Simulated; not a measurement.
# Mo4O12, r2SCAN: a self-consistent calculation at fixed positions

Program: an electronic-structure code (development build), plane waves with its own PAW datasets. The cell is strained, with displaced atoms. It was generated, and needn't be a real material.

## Input

Lengths are in Å, energies in eV and positions fractional. Keys for the starting density, mixing and convergence are left out.

```yaml
crystal:
  lattice:
    - [3.938326, -0.012117, 0.008644]
    - [-0.043091, 14.037489, 0.001616]
    - [0.008071, 0.000424, 3.690464]
  atoms:
    - { symbol: Mo, position: [0.093339, 0.099669, 0.244058] }
    - { symbol: Mo, position: [0.907201, 0.904001, 0.772302] }
    - { symbol: Mo, position: [0.585455, 0.398401, 0.740156] }
    - { symbol: Mo, position: [0.412799, 0.595539, 0.247975] }
    - { symbol: O, position: [0.085621, 0.247574, 0.244433] }
    - { symbol: O, position: [0.906927, 0.7471, 0.7511] }
    - { symbol: O, position: [0.608418, 0.250297, 0.7536] }
    - { symbol: O, position: [0.401633, 0.750533, 0.274317] }
    - { symbol: O, position: [0.604742, 0.094993, 0.246758] }
    - { symbol: O, position: [0.402714, 0.900619, 0.721329] }
    - { symbol: O, position: [0.07749, 0.402247, 0.739243] }
    - { symbol: O, position: [0.90939, 0.606283, 0.249425] }
    - { symbol: O, position: [0.104369, 0.069625, 0.76727] }
    - { symbol: O, position: [0.932394, 0.930391, 0.241024] }
    - { symbol: O, position: [0.580087, 0.435495, 0.234851] }
    - { symbol: O, position: [0.417869, 0.570205, 0.769897] }
kpoints:
  mp_grid: { grid: [5, 2, 5], shift: [0.5, 0.0, 0.0] }
magnetization:
  spin_polarized: false
scf:
  occupations: { method: fermi_dirac }
  lower_state_search: "off"
hamiltonian:
  pseudopotentials: { kind: paw }
  xc: r2scan
basis:
  ecutwfc: 500
```

## Result

- Free energy: -26681.2305 eV per cell, -1667.5769 eV per atom (its zero depends on the PAW datasets)
- Energy extrapolated to zero smearing: -26681.1411 eV per cell
- Valence electrons: 128
- k-points at the start of the run: 26
- Spin: not polarised

Electrons near each atom are the smooth valence density's integral over a sphere (radii in Å: Mo 1.40, O 0.95). The spheres may overlap, only waves up to 11 Å⁻¹ are summed, and the values aren't ionic charges.

| Atom | Electrons |
|---|---|
| Mo 1 | 13.12 |
| Mo 2 | 13.08 |
| Mo 3 | 12.97 |
| Mo 4 | 13.09 |
| O 5 | 5.34 |
| O 6 | 5.27 |
| O 7 | 5.34 |
| O 8 | 5.29 |
| O 9 | 5.69 |
| O 10 | 5.66 |
| O 11 | 5.68 |
| O 12 | 5.66 |
| O 13 | 5.84 |
| O 14 | 5.86 |
| O 15 | 5.81 |
| O 16 | 5.85 |

Long-wave Fourier components of the smooth valence density, as the integral over the cell of the density times exp(-iG·r), in electrons:

| h k l | d, Å | Re | Im |
|---|---|---|---|
| 0 1 0 | 14.037 | 0.21 | -0.09 |
| 0 2 0 | 7.019 | 14.9 | -0.56 |
| 0 3 0 | 4.679 | 0.76 | 0.28 |
| 1 0 0 | 3.938 | 0.47 | -0.16 |
| 1 -1 0 | 3.798 | 26.3 | -0.59 |
| 1 1 0 | 3.786 | 27.4 | -0.97 |
| 0 0 1 | 3.690 | 1.60 | -0.17 |
| 0 1 1 | 3.569 | 1.46 | -0.63 |
| 0 1 -1 | 3.569 | 0.54 | -0.33 |
| 0 4 0 | 3.509 | -25.9 | 0.66 |
| 1 -2 0 | 3.444 | 13.1 | -0.85 |
| 1 2 0 | 3.425 | -15.1 | -1.14 |
| 0 2 1 | 3.267 | -32.2 | -1.70 |
| 0 2 -1 | 3.266 | 35.5 | -0.96 |

This state isn't known to be the ground state.
